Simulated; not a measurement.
# Mo, a composed functional: a self-consistent calculation at fixed positions

Program: an electronic-structure code (development build), plane waves with its own PAW datasets. The cell matches entry 9011605 of the Crystallography Open Database, at 0.972 times its volume per atom.

## Input

Lengths are in Å, energies in eV and positions fractional. Keys for the starting density, mixing and convergence are left out.

```yaml
crystal:
  lattice:
    - [-1.55605119, 1.55605119, 1.55605119]
    - [1.55605119, -1.55605119, 1.55605119]
    - [1.55605119, 1.55605119, -1.55605119]
  atoms:
    - { symbol: Mo, position: [0.0, 0.0, 0.0] }
kpoints:
  mp_grid: { grid: [8, 8, 8], shift: [0.0, 0.0, 0.0] }
magnetization:
  spin_polarized: false
scf:
  occupations: { method: fermi_dirac }
  lower_state_search: "off"
hamiltonian:
  pseudopotentials: { kind: paw }
  xc:
    exchange: { pbe: { weight: 1.0, kappa: 0.947, mu: 0.1597 } }
    correlation: pbe
basis:
  ecutwfc: 420
```

## Result

- Free energy: -4916.4423 eV per cell, -4916.4423 eV per atom (its zero depends on the PAW datasets)
- Energy extrapolated to zero smearing: -4916.4289 eV per cell
- Valence electrons: 14
- k-points at the start of the run: 29
- Spin: not polarised

Electrons near each atom are the smooth valence density's integral over a sphere (radii in Å: Mo 1.40). The spheres may overlap, only waves up to 11 Å⁻¹ are summed, and the values aren't ionic charges.

| Atom | Electrons |
|---|---|
| Mo 1 | 12.97 |

Long-wave Fourier components of the smooth valence density, as its integral over the cell times exp(-iG·r), in electrons:

| h k l | d, Å | Re | Im |
|---|---|---|---|
| 0 0 1 | 2.201 | 5.08 | 0.00 |
| 0 1 0 | 2.201 | 5.08 | 0.00 |
| 0 1 -1 | 2.201 | 5.08 | 0.00 |
| 1 0 0 | 2.201 | 5.08 | 0.00 |
| 1 0 -1 | 2.201 | 5.08 | 0.00 |
| 1 -1 0 | 2.201 | 5.08 | 0.00 |
| 1 1 -1 | 1.556 | 2.41 | 0.00 |
| 1 -1 1 | 1.556 | 2.41 | 0.00 |
| 1 -1 -1 | 1.556 | 2.41 | 0.00 |
| 0 2 -1 | 1.270 | 1.22 | 0.00 |
| 1 1 0 | 1.270 | 1.22 | 0.00 |
| 1 1 -2 | 1.270 | 1.22 | 0.00 |
| 2 0 -1 | 1.270 | 1.22 | 0.00 |
| 2 -1 0 | 1.270 | 1.22 | 0.00 |

This state isn't known to be the ground state.
